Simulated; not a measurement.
# Pb2Pt4O8, a composed functional: a self-consistent calculation at fixed positions

Program: an electronic-structure code (development build), plane waves with its own PAW datasets. The cell matches entry 1004132 of the Crystallography Open Database, at 1.042 times its volume per atom.

## Input

Lengths are in Å, energies in eV and positions fractional. Keys for the starting density, mixing and convergence are left out.

```yaml
crystal:
  lattice:
    - [6.199654, 0.0, 0.0]
    - [-2.874652, 6.097609, 0.0]
    - [-1.813349, -1.632076, 5.069543]
  atoms:
    - { symbol: Pb, position: [0.75, 0.8609, 0.143] }
    - { symbol: Pb, position: [0.25, 0.1391, 0.857] }
    - { symbol: Pt, position: [0.0, 0.5, 0.5] }
    - { symbol: Pt, position: [0.5, 0.0, 0.5] }
    - { symbol: Pt, position: [0.0, 0.5, 0.0] }
    - { symbol: Pt, position: [0.5, 0.5, 0.5] }
    - { symbol: O, position: [0.598, 0.282, 0.35] }
    - { symbol: O, position: [0.402, 0.718, 0.65] }
    - { symbol: O, position: [0.336, 0.5, 0.12] }
    - { symbol: O, position: [0.664, 0.5, 0.88] }
    - { symbol: O, position: [0.163, 0.85, 0.176] }
    - { symbol: O, position: [0.837, 0.15, 0.824] }
    - { symbol: O, position: [0.127, 0.274, 0.481] }
    - { symbol: O, position: [0.873, 0.726, 0.519] }
kpoints:
  mp_grid: { grid: [4, 3, 4], shift: [0.0, 0.0, 0.0] }
magnetization:
  spin_polarized: false
scf:
  occupations: { method: gaussian, width: 0.0438 }
  lower_state_search: "off"
hamiltonian:
  pseudopotentials: { kind: paw }
  xc: { exchange: r2scan, correlation: pbesol }
basis:
  ecutwfc: 500
```

## Result

- Free energy: -78623.1187 eV per cell, -5615.9370 eV per atom (its zero depends on the PAW datasets)
- Energy extrapolated to zero smearing: -78623.1154 eV per cell
- Valence electrons: 148
- k-points at the start of the run: 26
- Spin: not polarised

Electrons near each atom are the smooth valence density's integral over a sphere (radii in Å: Pb 1.40, Pt 1.40, O 0.95). The spheres may overlap, only waves up to 11 Å⁻¹ are summed, and the values aren't ionic charges.

| Atom | Electrons |
|---|---|
| Pb 1 | 11.78 |
| Pb 2 | 11.78 |
| Pt 3 | 17.20 |
| Pt 4 | 17.12 |
| Pt 5 | 17.22 |
| Pt 6 | 17.28 |
| O 7 | 5.70 |
| O 8 | 5.70 |
| O 9 | 5.72 |
| O 10 | 5.72 |
| O 11 | 5.65 |
| O 12 | 5.65 |
| O 13 | 5.67 |
| O 14 | 5.67 |

Long-wave Fourier components of the smooth valence density, as the integral over the cell of the density times exp(-iG·r), in electrons:

| h k l | d, Å | Re | Im |
|---|---|---|---|
| 0 1 0 | 5.804 | -24.6 | 0.00 |
| 1 -1 0 | 5.375 | -9.63 | 0.00 |
| 1 0 0 | 5.093 | -1.07 | 0.00 |
| 0 0 1 | 5.069 | -20.3 | 0.00 |
| 1 0 -1 | 4.712 | 18.8 | 0.00 |
| 0 1 -1 | 4.576 | -4.42 | 0.00 |
| 1 -1 -1 | 4.018 | 6.86 | 0.00 |
| 1 -1 1 | 3.428 | 6.72 | 0.00 |
| 1 1 -1 | 3.380 | -14.0 | 0.00 |
| 0 1 1 | 3.344 | 12.7 | 0.00 |
| 1 -2 0 | 3.333 | 3.07 | 0.00 |
| 1 1 0 | 3.133 | -21.4 | 0.00 |
| 1 0 1 | 3.017 | 21.4 | 0.00 |
| 2 -1 -1 | 2.994 | -26.2 | 0.00 |

This state isn't known to be the ground state.
